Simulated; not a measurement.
# I2Sb2Se4Mn2, PBE: a self-consistent calculation at fixed positions

Program: an electronic-structure code (development build), plane waves with its own PAW datasets. The cell is strained, with displaced atoms. It was generated, and needn't be a real material.

## Input

Lengths are in Å, energies in eV and positions fractional. Keys for the starting density, mixing and convergence are left out.

```yaml
crystal:
  lattice:
    - [0.059284, 4.017588, 0.032561]
    - [6.432718, -1.910972, 0.012373]
    - [0.173872, -0.078216, -9.893767]
  atoms:
    - { symbol: I, position: [0.372376, 0.719889, 0.932909] }
    - { symbol: I, position: [0.627383, 0.246855, 0.073186] }
    - { symbol: Sb, position: [0.295949, 0.577996, 0.297949] }
    - { symbol: Sb, position: [0.699053, 0.399787, 0.681564] }
    - { symbol: Se, position: [0.070275, 0.176167, 0.758736] }
    - { symbol: Se, position: [0.91866, 0.831533, 0.270125] }
    - { symbol: Se, position: [0.377187, 0.731302, 0.541802] }
    - { symbol: Se, position: [0.649952, 0.25872, 0.43924] }
    - { symbol: Mn, position: [0.014521, 0.997172, 0.517533] }
    - { symbol: Mn, position: [0.999233, 0.000123, 0.012673] }
kpoints:
  mp_grid: { grid: [5, 3, 2], shift: [0.5, 0.5, 0.5] }
magnetization:
  spin_polarized: false
scf:
  occupations: { method: fermi_dirac }
  lower_state_search: "off"
hamiltonian:
  pseudopotentials: { kind: paw }
  xc: pbe
basis:
  ecutwfc: 420
```

## Result

- Free energy: -57667.8110 eV per cell, -5766.7811 eV per atom (its zero depends on the PAW datasets)
- Energy extrapolated to zero smearing: -57667.5734 eV per cell
- Valence electrons: 158
- k-points at the start of the run: 15
- Spin: not polarised

Electrons near each atom are the smooth valence density's integral over a sphere (radii in Å: I 1.40, Sb 1.40, Se 1.40, Mn 1.40). The spheres may overlap, only waves up to 11 Å⁻¹ are summed, and the values aren't ionic charges.

| Atom | Electrons |
|---|---|
| I 1 | 15.06 |
| I 2 | 15.12 |
| Sb 3 | 13.04 |
| Sb 4 | 13.07 |
| Se 5 | 15.09 |
| Se 6 | 15.04 |
| Se 7 | 14.98 |
| Se 8 | 14.97 |
| Mn 9 | 14.16 |
| Mn 10 | 14.23 |

Long-wave Fourier components of the smooth valence density, as its integral over the cell times exp(-iG·r), in electrons:

| h k l | d, Å | Re | Im |
|---|---|---|---|
| 0 0 1 | 9.893 | -11.1 | -2.39 |
| 0 1 0 | 6.460 | 14.0 | -1.92 |
| 0 1 1 | 5.443 | 22.7 | -1.81 |
| 0 1 -1 | 5.376 | -8.75 | -1.43 |
| 0 0 2 | 4.947 | 20.2 | -0.30 |
| 0 1 2 | 3.953 | 9.17 | 0.23 |
| 0 1 -2 | 3.902 | 34.7 | 5.81 |
| 1 0 0 | 3.868 | 6.29 | 1.00 |
| 1 -1 0 | 3.803 | 5.67 | 3.94 |
| 1 0 -1 | 3.617 | -4.35 | -3.48 |
| 1 0 1 | 3.588 | 7.92 | -0.81 |
| 1 -1 -1 | 3.572 | 11.3 | 1.63 |
| 1 -1 1 | 3.527 | -4.81 | 4.28 |
| 0 0 3 | 3.298 | 11.7 | 0.83 |

This state isn't known to be the ground state.
